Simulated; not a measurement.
# La2Pt4, r2SCAN: a self-consistent calculation at fixed positions

Program: an electronic-structure code (development build), plane waves with its own PAW datasets. The cell is a known structure type with other elements put in, at an estimated volume. It was generated, and needn't be a real material.

## Input

Lengths are in Å, energies in eV and positions fractional. Keys for the starting density, mixing and convergence are left out.

```yaml
crystal:
  lattice:
    - [0.0, 5.302372, 0.0]
    - [4.655781, -2.651186, 0.0]
    - [0.0, 0.0, -5.256939]
  atoms:
    - { symbol: La, position: [0.22, 0.0, 0.75] }
    - { symbol: La, position: [0.78, 0.0, 0.25] }
    - { symbol: Pt, position: [0.887, 0.334, 0.75] }
    - { symbol: Pt, position: [0.113, 0.666, 0.25] }
    - { symbol: Pt, position: [0.447, 0.334, 0.25] }
    - { symbol: Pt, position: [0.553, 0.666, 0.75] }
kpoints:
  mp_grid: { grid: [4, 4, 4], shift: [0.0, 0.0, 0.0] }
magnetization:
  spin_polarized: false
scf:
  occupations: { method: fermi_dirac, width: 0.0217 }
  lower_state_search: "off"
hamiltonian:
  pseudopotentials: { kind: paw }
  xc: r2scan
basis:
  ecutwfc: 500
```

## Result

- Free energy: -62681.0832 eV per cell, -10446.8472 eV per atom (its zero depends on the PAW datasets)
- Energy extrapolated to zero smearing: -62681.0782 eV per cell
- Valence electrons: 94
- k-points at the start of the run: 21
- Spin: not polarised

Electrons near each atom are the smooth valence density's integral over a sphere (radii in Å: La 1.40, Pt 1.40). The spheres may overlap, only waves up to 11 Å⁻¹ are summed, and the values aren't ionic charges.

| Atom | Electrons |
|---|---|
| La 1 | 8.30 |
| La 2 | 8.30 |
| Pt 3 | 16.94 |
| Pt 4 | 16.94 |
| Pt 5 | 16.94 |
| Pt 6 | 16.94 |

Long-wave Fourier components of the smooth valence density, as its integral over the cell times exp(-iG·r), in electrons:

| h k l | d, Å | Re | Im |
|---|---|---|---|
| 0 1 0 | 4.656 | -15.4 | 0.00 |
| 1 0 0 | 4.608 | -2.85 | 0.00 |
| 1 -1 0 | 4.608 | -2.85 | 0.00 |
| 1 0 1 | 3.465 | -14.4 | 0.00 |
| 1 0 -1 | 3.465 | 14.4 | 0.00 |
| 1 -1 1 | 3.465 | -14.4 | 0.00 |
| 1 -1 -1 | 3.465 | 14.4 | 0.00 |
| 1 1 0 | 2.679 | 8.42 | 0.00 |
| 1 -2 0 | 2.679 | 8.42 | 0.00 |
| 2 -1 0 | 2.651 | -41.6 | 0.00 |
| 0 0 2 | 2.628 | -44.2 | 0.00 |
| 1 1 1 | 2.387 | 37.9 | 0.00 |
| 1 1 -1 | 2.387 | -37.9 | 0.00 |
| 1 -2 1 | 2.387 | 37.9 | 0.00 |

This state isn't known to be the ground state.
